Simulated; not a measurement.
# BeSe, ωPBEh: a self-consistent calculation at fixed positions

Program: an electronic-structure code (development build), plane waves with its own PAW datasets. The cell is a known structure type with other elements put in, at an estimated volume. It was generated, and needn't be a real material.

## Input

Lengths are in Å, energies in eV and positions fractional. Keys for the starting density, mixing and convergence are left out.

```yaml
crystal:
  lattice:
    - [0.0, 2.532811, 2.532811]
    - [2.532811, 0.0, 2.532811]
    - [2.532811, 2.532811, 0.0]
  atoms:
    - { symbol: Be, position: [0.0, 0.0, 0.0] }
    - { symbol: Se, position: [0.25, 0.25, 0.25] }
kpoints:
  mp_grid: { grid: [4, 4, 4], shift: [0, 0, 0] }
magnetization:
  spin_polarized: false
scf:
  occupations: { method: fermi_dirac, width: 0.0103 }
hamiltonian:
  pseudopotentials: { kind: paw }
  xc: wpbeh
basis:
  ecutwfc: 420
```

## Result

The hybrid ran on the mesh above. Its free energy and density were then corrected to a 6×6×6 mesh, by adding the change that a PBE run showed between the two meshes.

- Free energy: -5564.9591 eV per cell, -2782.4796 eV per atom (its zero depends on the PAW datasets)
- Valence electrons: 18
- k-points at the start of the run: 8
- Spin: not polarised

Electrons near each atom are the smooth valence density's integral over a sphere (radii in Å: Be 1.31, Se 1.40). The spheres may overlap, only waves up to 11 Å⁻¹ are summed, and the values aren't ionic charges.

| Atom | Electrons |
|---|---|
| Be 1 | 2.28 |
| Se 2 | 15.33 |

Long-wave Fourier components of the smooth valence density, as its integral over the cell times exp(-iG·r), in electrons:

| h k l | d, Å | Re | Im |
|---|---|---|---|
| 0 0 1 | 2.925 | 0.53 | -10.8 |
| 0 1 0 | 2.925 | 0.53 | -10.8 |
| 1 0 0 | 2.925 | 0.53 | -10.8 |
| 1 1 1 | 2.925 | 0.53 | 10.8 |
| 0 1 1 | 2.533 | -9.35 | 0.00 |
| 1 0 1 | 2.533 | -9.35 | 0.00 |
| 1 1 0 | 2.533 | -9.35 | 0.00 |
| 0 1 -1 | 1.791 | 6.89 | 0.00 |
| 1 0 -1 | 1.791 | 6.89 | 0.00 |
| 1 1 2 | 1.791 | 6.89 | 0.00 |
| 1 2 1 | 1.791 | 6.89 | 0.00 |
| 1 -1 0 | 1.791 | 6.89 | 0.00 |
| 2 1 1 | 1.791 | 6.89 | 0.00 |
| 0 1 2 | 1.527 | -0.12 | 5.68 |

This state isn't known to be the ground state.
